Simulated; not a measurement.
# CuNLi, a composed functional: a self-consistent calculation at fixed positions

Program: an electronic-structure code (development build), plane waves with its own PAW datasets. The cell is a known structure type with other elements put in, at an estimated volume. It was generated, and needn't be a real material.

## Input

Lengths are in Å, energies in eV and positions fractional. Keys for the starting density, mixing and convergence are left out.

```yaml
crystal:
  lattice:
    - [1.953349, 3.383297, 0.0]
    - [-1.953349, 3.383297, 0.0]
    - [0.0, 0.0, 3.680073]
  atoms:
    - { symbol: Cu, position: [0.6667, 0.6666, 0.0], spin: 1.0 }
    - { symbol: "N", position: [0.6667, 0.6666, 0.5], spin: 0.0 }
    - { symbol: Li, position: [0.0, 0.0, 0.5], spin: 0.0 }
kpoints:
  mp_grid: { grid: [5, 5, 5], shift: [0, 0, 0] }
magnetization:
  spin_polarized: true
scf:
  occupations: { method: gaussian, width: 0.0161 }
hamiltonian:
  pseudopotentials: { kind: paw }
  xc:
    exchange: pbe
    correlation: pbe
    exx: { coeff: 0.258, omega: 0.332 }
basis:
  ecutwfc: 420
```

## Result

- Free energy: -7211.7606 eV per cell, -2403.9202 eV per atom (its zero depends on the PAW datasets)
- Energy extrapolated to zero smearing: -7211.7604 eV per cell
- Valence electrons: 27
- k-points at the start of the run: 27
- Spin: collinear
- Total spin moment of the cell: about 1.0 μB

Electrons near each atom are the smooth valence density's integral over a sphere (radii in Å: Cu 1.40, N 1.02, Li 1.40). The spheres may overlap, only waves up to 11 Å⁻¹ are summed, and the values aren't ionic charges. The spin moments are the program's own, from other spheres that don't overlap.

| Atom | Electrons | Spin moment, μB |
|---|---|---|
| Cu 1 | 19.06 | 0.32 |
| N 2 | 4.74 | 0.57 |
| Li 3 | 2.67 | 0.01 |

Long-wave Fourier components of the smooth valence density, as its integral over the cell times exp(-iG·r), in electrons:

| h k l | d, Å | Re | Im |
|---|---|---|---|
| 0 0 1 | 3.680 | 9.66 | 0.00 |
| 0 1 0 | 3.383 | -7.59 | 16.4 |
| 1 1 0 | 3.383 | -7.59 | -16.4 |
| 1 0 0 | 3.383 | -7.59 | 16.4 |
| 0 1 1 | 2.491 | -6.91 | 9.04 |
| 0 1 -1 | 2.491 | -6.91 | 9.04 |
| 1 1 1 | 2.491 | -6.90 | -9.04 |
| 1 1 -1 | 2.491 | -6.90 | -9.04 |
| 1 0 1 | 2.491 | -6.90 | 9.04 |
| 1 0 -1 | 2.491 | -6.90 | 9.04 |
| 1 2 0 | 1.953 | 14.5 | 0.01 |
| 1 -1 0 | 1.953 | 14.5 | -0.01 |
| 2 1 0 | 1.953 | 14.5 | 0.00 |
| 0 0 2 | 1.840 | 13.7 | 0.00 |

This state isn't known to be the ground state.
